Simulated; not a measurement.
# Zn4Zr2Se6, PBE: a self-consistent calculation at fixed positions

Program: an electronic-structure code (development build), plane waves with its own PAW datasets. The cell is a known structure type with other elements put in, then strained and with its atoms displaced. It was generated, and needn't be a real material.

## Input

Lengths are in Å, energies in eV and positions fractional. Keys for the starting density, mixing and convergence are left out.

```yaml
crystal:
  lattice:
    - [7.616476, -0.001422, -0.162944]
    - [-0.000676, 3.48066, -0.15493]
    - [-1.496117, -0.418996, 9.495184]
  atoms:
    - { symbol: Zn, position: [0.0612, 0.250767, 0.662068] }
    - { symbol: Zn, position: [0.944165, 0.73721, 0.344993] }
    - { symbol: Zn, position: [0.751574, 0.261235, 0.005887] }
    - { symbol: Zn, position: [0.247942, 0.753867, 0.997761] }
    - { symbol: Zr, position: [0.407246, 0.249823, 0.334322] }
    - { symbol: Zr, position: [0.589864, 0.74243, 0.661902] }
    - { symbol: Se, position: [0.138091, 0.250405, 0.190261] }
    - { symbol: Se, position: [0.863069, 0.739169, 0.807378] }
    - { symbol: Se, position: [0.451113, 0.263197, 0.792023] }
    - { symbol: Se, position: [0.548082, 0.745326, 0.211929] }
    - { symbol: Se, position: [0.692321, 0.241563, 0.514218] }
    - { symbol: Se, position: [0.321285, 0.750424, 0.484729] }
kpoints:
  mp_grid: { grid: [3, 5, 2], shift: [0.5, 0.5, 0.0] }
magnetization:
  spin_polarized: false
scf:
  occupations: { method: fermi_dirac }
  lower_state_search: "off"
hamiltonian:
  pseudopotentials: { kind: paw }
  xc: pbe
basis:
  ecutwfc: 420
```

## Result

- Free energy: -54459.0182 eV per cell, -4538.2515 eV per atom (its zero depends on the PAW datasets)
- Energy extrapolated to zero smearing: -54458.9095 eV per cell
- Valence electrons: 168
- k-points at the start of the run: 16
- Spin: not polarised

Electrons near each atom are the smooth valence density's integral over a sphere (radii in Å: Zn 1.40, Zr 1.40, Se 1.40). The spheres may overlap, only waves up to 11 Å⁻¹ are summed, and the values aren't ionic charges.

| Atom | Electrons |
|---|---|
| Zn 1 | 10.85 |
| Zn 2 | 10.85 |
| Zn 3 | 10.83 |
| Zn 4 | 10.87 |
| Zr 5 | 10.89 |
| Zr 6 | 10.83 |
| Se 7 | 15.25 |
| Se 8 | 15.19 |
| Se 9 | 15.21 |
| Se 10 | 15.26 |
| Se 11 | 15.41 |
| Se 12 | 15.50 |

Long-wave Fourier components of the smooth valence density, as its integral over the cell times exp(-iG·r), in electrons:

| h k l | d, Å | Re | Im |
|---|---|---|---|
| 0 0 1 | 9.433 | -12.8 | -0.24 |
| 1 0 0 | 7.498 | -17.4 | -0.14 |
| 1 0 -1 | 6.453 | 26.1 | -1.33 |
| 1 0 1 | 5.420 | -7.43 | -0.25 |
| 0 0 2 | 4.716 | -13.4 | 0.18 |
| 1 0 -2 | 4.355 | 1.05 | 1.18 |
| 2 0 0 | 3.749 | 0.76 | 1.19 |
| 2 0 -1 | 3.717 | 3.91 | -1.49 |
| 1 0 2 | 3.707 | -4.72 | 0.61 |
| 0 1 0 | 3.470 | -3.03 | 0.02 |
| 0 1 -1 | 3.355 | -7.00 | 0.08 |
| 2 0 1 | 3.289 | -20.5 | -1.16 |
| 2 0 -2 | 3.226 | -8.65 | -0.01 |
| 1 -1 0 | 3.168 | -0.96 | -0.21 |

This state isn't known to be the ground state.
